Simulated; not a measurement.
# Ni2SrSb2, r2SCAN: a self-consistent calculation at fixed positions

Program: an electronic-structure code (development build), plane waves with its own PAW datasets. The cell is strained, with displaced atoms. It was generated, and needn't be a real material.

## Input

Lengths are in Å, energies in eV and positions fractional. Keys for the starting density, mixing and convergence are left out.

```yaml
crystal:
  lattice:
    - [-0.011137, 4.401501, -0.073361]
    - [4.322285, -0.011137, 0.017313]
    - [2.134659, 2.283805, -5.299279]
  atoms:
    - { symbol: Ni, position: [0.742423, 0.238392, 0.511245] }
    - { symbol: Ni, position: [0.22134, 0.692711, 0.493327] }
    - { symbol: Sr, position: [0.999843, 0.006433, 0.02387] }
    - { symbol: Sb, position: [0.36257, 0.409985, 0.233925] }
    - { symbol: Sb, position: [0.605637, 0.595187, 0.771467] }
kpoints:
  mp_grid: { grid: [5, 5, 4], shift: [0.0, 0.0, 0.0] }
magnetization:
  spin_polarized: false
scf:
  occupations: { method: fermi_dirac }
  lower_state_search: "off"
hamiltonian:
  pseudopotentials: { kind: paw }
  xc: r2scan
basis:
  ecutwfc: 500
```

## Result

- Free energy: -28244.9238 eV per cell, -5648.9848 eV per atom (its zero depends on the PAW datasets)
- Energy extrapolated to zero smearing: -28244.8820 eV per cell
- Valence electrons: 76
- k-points at the start of the run: 51
- Spin: not polarised

Electrons near each atom are the smooth valence density's integral over a sphere (radii in Å: Ni 1.38, Sr 1.40, Sb 1.40). The spheres may overlap, only waves up to 11 Å⁻¹ are summed, and the values aren't ionic charges.

| Atom | Electrons |
|---|---|
| Ni 1 | 17.64 |
| Ni 2 | 17.79 |
| Sr 3 | 8.12 |
| Sb 4 | 13.59 |
| Sb 5 | 13.49 |

Long-wave Fourier components of the smooth valence density, as the integral over the cell of the density times exp(-iG·r), in electrons:

| h k l | d, Å | Re | Im |
|---|---|---|---|
| 0 0 1 | 5.269 | -22.4 | -0.70 |
| 1 0 1 | 4.109 | -14.5 | -2.73 |
| 1 0 0 | 4.013 | -7.45 | -1.35 |
| 0 1 0 | 4.010 | -16.3 | -0.91 |
| 0 1 1 | 3.988 | -1.94 | 0.51 |
| 1 -1 0 | 3.091 | -4.98 | 5.14 |
| 1 1 1 | 3.076 | -2.74 | -8.04 |
| 1 0 2 | 2.791 | 17.7 | -0.25 |
| 0 1 -1 | 2.736 | 13.6 | 0.96 |
| 0 1 2 | 2.716 | 8.40 | -3.16 |
| 1 0 -1 | 2.701 | 13.4 | 1.71 |
| 1 -1 1 | 2.700 | 34.5 | -2.99 |
| 1 1 2 | 2.677 | 27.2 | 5.99 |
| 1 1 0 | 2.636 | 31.0 | 8.26 |

This state isn't known to be the ground state. Spin polarisation was switched off, and a magnetic state may lie much lower.
